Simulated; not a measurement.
# ZnWO6Sr2, LDA: a self-consistent calculation at fixed positions

Program: an electronic-structure code (development build), plane waves with its own PAW datasets. The cell is strained, with displaced atoms. It was generated, and needn't be a real material.

## Input

Lengths are in Å, energies in eV and positions fractional. Keys for the starting density, mixing and convergence are left out.

```yaml
crystal:
  lattice:
    - [-0.077859, 3.948707, 3.902617]
    - [3.906864, 0.013535, 3.811223]
    - [3.9448, 3.89525, -0.024402]
  atoms:
    - { symbol: Zn, position: [0.550582, 0.477413, 0.496144] }
    - { symbol: W, position: [0.044093, 0.998472, 0.023466] }
    - { symbol: O, position: [0.775711, 0.257713, 0.239023] }
    - { symbol: O, position: [0.224012, 0.757862, 0.308634] }
    - { symbol: O, position: [0.224597, 0.716086, 0.754518] }
    - { symbol: O, position: [0.771955, 0.276216, 0.730135] }
    - { symbol: O, position: [0.24832, 0.285018, 0.711332] }
    - { symbol: O, position: [0.736451, 0.75072, 0.294275] }
    - { symbol: Sr, position: [0.245901, 0.206514, 0.248404] }
    - { symbol: Sr, position: [0.719798, 0.77286, 0.776002] }
kpoints:
  mp_grid: { grid: [4, 4, 4], shift: [0.5, 0.0, 0.5] }
magnetization:
  spin_polarized: false
scf:
  occupations: { method: fermi_dirac }
  lower_state_search: "off"
hamiltonian:
  pseudopotentials: { kind: paw }
  xc: lda
basis:
  ecutwfc: 420
```

## Result

- Free energy: -23602.3062 eV per cell, -2360.2306 eV per atom (its zero depends on the PAW datasets)
- Energy extrapolated to zero smearing: -23602.3054 eV per cell
- Valence electrons: 82
- k-points at the start of the run: 32
- Spin: not polarised

Electrons near each atom are the smooth valence density's integral over a sphere (radii in Å: Zn 1.40, W 1.40, O 0.95, Sr 1.40). The spheres may overlap, only waves up to 11 Å⁻¹ are summed, and the values aren't ionic charges.

| Atom | Electrons |
|---|---|
| Zn 1 | 13.08 |
| W 2 | 13.06 |
| O 3 | 5.76 |
| O 4 | 5.76 |
| O 5 | 5.59 |
| O 6 | 5.69 |
| O 7 | 5.68 |
| O 8 | 5.69 |
| Sr 9 | 8.17 |
| Sr 10 | 8.08 |

Long-wave Fourier components of the smooth valence density, as its integral over the cell times exp(-iG·r), in electrons:

| h k l | d, Å | Re | Im |
|---|---|---|---|
| 1 0 0 | 4.607 | 2.07 | 0.38 |
| 0 0 1 | 4.524 | -3.73 | -1.31 |
| 1 1 1 | 4.487 | -5.27 | -2.73 |
| 0 1 0 | 4.465 | -0.26 | -1.06 |
| 0 1 1 | 3.963 | 16.5 | -4.24 |
| 1 0 1 | 3.915 | 15.2 | -5.28 |
| 1 1 0 | 3.867 | 15.8 | -5.61 |
| 1 0 -1 | 2.810 | 13.8 | -1.36 |
| 1 -1 0 | 2.799 | 13.1 | -4.09 |
| 2 1 1 | 2.775 | 11.3 | -3.34 |
| 1 1 2 | 2.772 | 13.3 | -3.46 |
| 0 1 -1 | 2.728 | 14.7 | 4.25 |
| 1 2 1 | 2.728 | 13.2 | -3.89 |
| 1 -1 -1 | 2.412 | 1.73 | 3.42 |

This state isn't known to be the ground state.
